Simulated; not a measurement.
# Sn2MnCo, PBE with spin-orbit coupling: a self-consistent calculation at fixed positions

Program: an electronic-structure code (development build), plane waves with its own PAW datasets. The cell is a known structure type with other elements put in, then strained and with its atoms displaced. It was generated, and needn't be a real material.

## Input

Lengths are in Å, energies in eV and positions fractional. Keys for the starting density, mixing and convergence are left out.

```yaml
crystal:
  lattice:
    - [-0.023075, 3.023216, 3.088202]
    - [3.087281, -0.000213, 3.065339]
    - [3.057816, 2.970888, 0.029253]
  atoms:
    - { symbol: Sn, position: [0.223251, 0.228369, 0.32164] }
    - { symbol: Sn, position: [0.791124, 0.813977, 0.723638] }
    - { symbol: Mn, position: [0.5731, 0.548359, 0.478172] }
    - { symbol: Co, position: [0.004992, 0.996816, 0.00213] }
kpoints:
  mp_grid: { grid: [5, 5, 5], shift: [0.0, 0.0, 0.0] }
magnetization:
  noncollinear: true
  spin_orbit: true
scf:
  occupations: { method: gaussian, width: 0.0461 }
hamiltonian:
  pseudopotentials: { kind: paw_fr }
  xc: pbe
basis:
  ecutwfc: 420
```

## Result

- Free energy: -21074.9207 eV per cell, -5268.7302 eV per atom (its zero depends on the PAW datasets)
- Energy extrapolated to zero smearing: -21074.9178 eV per cell
- Valence electrons: 60
- k-points at the start of the run: 63
- Spin: spinor wavefunctions, with every site's spin moment under 0.01 μB

Electrons near each atom are the smooth valence density's integral over a sphere (radii in Å: Sn 1.40, Mn 1.40, Co 1.39). The spheres may overlap, only waves up to 11 Å⁻¹ are summed, and the values aren't ionic charges.

| Atom | Electrons |
|---|---|
| Sn 1 | 12.84 |
| Sn 2 | 12.76 |
| Mn 3 | 15.10 |
| Co 4 | 17.12 |

Long-wave Fourier components of the smooth valence density, as its integral over the cell times exp(-iG·r), in electrons:

| h k l | d, Å | Re | Im |
|---|---|---|---|
| 1 0 0 | 3.557 | 7.30 | 4.57 |
| 1 1 1 | 3.521 | 1.30 | 7.48 |
| 0 1 0 | 3.521 | 7.55 | 3.10 |
| 0 0 1 | 3.475 | -3.24 | -0.97 |
| 0 1 1 | 3.084 | 7.33 | 2.89 |
| 1 1 0 | 3.062 | 5.99 | -4.95 |
| 1 0 1 | 2.997 | 6.65 | -0.86 |
| 1 2 1 | 2.175 | 24.5 | -11.1 |
| 1 0 -1 | 2.170 | 27.0 | -3.81 |
| 1 -1 0 | 2.168 | 29.7 | -0.78 |
| 2 1 1 | 2.160 | 23.9 | -11.5 |
| 1 1 2 | 2.131 | 27.2 | -9.13 |
| 0 1 -1 | 2.123 | 26.7 | -3.00 |
| 1 -1 -1 | 1.864 | 0.07 | 1.06 |

A later search on this cell and these settings reached a state 5.3 meV per atom lower, so the state above isn't the ground state.
